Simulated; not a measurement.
# Sn2PrNi2, PBE: a self-consistent calculation at fixed positions

Program: an electronic-structure code (development build), plane waves with its own PAW datasets. The cell is strained, with displaced atoms. It was generated, and needn't be a real material.

## Input

Lengths are in Å, energies in eV and positions fractional. Keys for the starting density, mixing and convergence are left out.

```yaml
crystal:
  lattice:
    - [0.039811, 4.430015, 0.055023]
    - [4.389435, 0.039811, -0.081282]
    - [2.307576, 2.171989, -4.875759]
  atoms:
    - { symbol: Sn, position: [0.373391, 0.371264, 0.258398] }
    - { symbol: Sn, position: [0.601868, 0.613847, 0.766452] }
    - { symbol: Pr, position: [0.984751, 0.026509, 0.012538] }
    - { symbol: Ni, position: [0.775995, 0.258179, 0.49926] }
    - { symbol: Ni, position: [0.212662, 0.759175, 0.519857] }
kpoints:
  mp_grid: { grid: [5, 5, 4], shift: [0.5, 0.5, 0.0] }
magnetization:
  spin_polarized: false
scf:
  occupations: { method: fermi_dirac }
  lower_state_search: "off"
hamiltonian:
  pseudopotentials: { kind: paw }
  xc: pbe
basis:
  ecutwfc: 420
```

## Result

- Free energy: -30663.1185 eV per cell, -6132.6237 eV per atom (its zero depends on the PAW datasets)
- Energy extrapolated to zero smearing: -30662.8820 eV per cell
- Valence electrons: 77
- k-points at the start of the run: 51
- Spin: not polarised

Electrons near each atom are the smooth valence density's integral over a sphere (radii in Å: Sn 1.40, Pr 1.40, Ni 1.38). The spheres may overlap, only waves up to 11 Å⁻¹ are summed, and the values aren't ionic charges.

| Atom | Electrons |
|---|---|
| Sn 1 | 12.75 |
| Sn 2 | 12.73 |
| Pr 3 | 10.42 |
| Ni 4 | 17.73 |
| Ni 5 | 17.75 |

Long-wave Fourier components of the smooth valence density, as its integral over the cell times exp(-iG·r), in electrons:

| h k l | d, Å | Re | Im |
|---|---|---|---|
| 0 0 1 | 4.859 | -22.4 | 1.16 |
| 1 0 0 | 4.070 | -1.30 | -0.21 |
| 0 1 1 | 4.056 | -8.79 | -1.25 |
| 1 0 1 | 3.991 | -9.91 | 0.24 |
| 0 1 0 | 3.942 | -6.75 | -1.97 |
| 1 1 1 | 3.146 | -4.82 | 2.09 |
| 1 -1 0 | 3.088 | -4.76 | -0.42 |
| 1 -1 -1 | 2.660 | 29.7 | 5.34 |
| 0 1 2 | 2.654 | 17.6 | -3.14 |
| 1 1 2 | 2.652 | 29.1 | -4.56 |
| 1 0 -1 | 2.647 | 6.98 | 1.60 |
| 1 1 0 | 2.630 | 30.7 | -0.64 |
| 1 0 2 | 2.583 | 16.2 | -1.21 |
| 0 1 -1 | 2.560 | 15.1 | 0.80 |

This state isn't known to be the ground state.
